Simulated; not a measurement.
# Cd2VCl6Sc, PBEsol: a self-consistent calculation at fixed positions

Program: an electronic-structure code (development build), plane waves with its own PAW datasets. The cell is a crystal's, with a point defect. It was generated, and needn't be a real material.

## Input

Lengths are in Å, energies in eV and positions fractional. Keys for the starting density, mixing and convergence are left out.

```yaml
crystal:
  lattice:
    - [0.006952, 4.949185, 4.944822]
    - [4.946355, 0.002501, 4.949273]
    - [4.942745, 4.950026, 0.006111]
  atoms:
    - { symbol: Cd, position: [0.233554, 0.258575, 0.223973] }
    - { symbol: Cd, position: [0.751977, 0.757636, 0.75581] }
    - { symbol: V, position: [0.019318, 0.990706, 0.01743] }
    - { symbol: Cl, position: [0.273615, 0.769403, 0.224858] }
    - { symbol: Cl, position: [0.234109, 0.751071, 0.726893] }
    - { symbol: Cl, position: [0.764451, 0.240427, 0.756074] }
    - { symbol: Cl, position: [0.769107, 0.207237, 0.260476] }
    - { symbol: Cl, position: [0.206834, 0.248776, 0.743454] }
    - { symbol: Cl, position: [0.790347, 0.784977, 0.187146] }
    - { symbol: Sc, position: [0.519786, 0.557581, 0.511471] }
kpoints:
  mp_grid: { grid: [3, 3, 3], shift: [0.0, 0.0, 0.0] }
magnetization:
  spin_polarized: false
scf:
  occupations: { method: fermi_dirac, width: 0.0498 }
  lower_state_search: "off"
hamiltonian:
  pseudopotentials: { kind: paw }
  xc: pbesol
total_charge: 2
basis:
  ecutwfc: 420
```

## Result

- Free energy: -27750.9090 eV per cell, -2775.0909 eV per atom (its zero depends on the PAW datasets)
- Energy extrapolated to zero smearing: -27750.8665 eV per cell
- Valence electrons: 104
- k-points at the start of the run: 14
- Spin: not polarised

Electrons near each atom are the smooth valence density's integral over a sphere (radii in Å: Cd 1.40, V 1.40, Cl 1.28, Sc 1.40). The spheres may overlap, only waves up to 11 Å⁻¹ are summed, and the values aren't ionic charges.

| Atom | Electrons |
|---|---|
| Cd 1 | 18.35 |
| Cd 2 | 18.36 |
| V 3 | 12.29 |
| Cl 4 | 6.15 |
| Cl 5 | 6.28 |
| Cl 6 | 6.14 |
| Cl 7 | 6.11 |
| Cl 8 | 6.13 |
| Cl 9 | 6.24 |
| Sc 10 | 9.60 |

Long-wave Fourier components of the smooth valence density, as its integral over the cell times exp(-iG·r), in electrons:

| h k l | d, Å | Re | Im |
|---|---|---|---|
| 1 1 1 | 5.715 | -0.85 | 2.59 |
| 0 1 0 | 5.712 | 6.58 | 3.72 |
| 0 0 1 | 5.706 | 7.53 | 0.15 |
| 1 0 0 | 5.705 | 8.13 | -0.07 |
| 1 0 1 | 4.948 | -4.45 | -4.35 |
| 1 1 0 | 4.944 | -4.45 | -3.78 |
| 0 1 1 | 4.941 | -4.60 | -4.96 |
| 1 2 1 | 3.499 | 34.5 | -10.1 |
| 2 1 1 | 3.498 | 35.1 | -2.14 |
| 1 1 2 | 3.498 | 33.9 | -2.01 |
| 0 1 -1 | 3.497 | 36.8 | 0.21 |
| 1 -1 0 | 3.495 | 36.6 | 5.75 |
| 1 0 -1 | 3.491 | 37.6 | -0.33 |
| 2 1 2 | 2.985 | 10.7 | 2.81 |

This state isn't known to be the ground state.
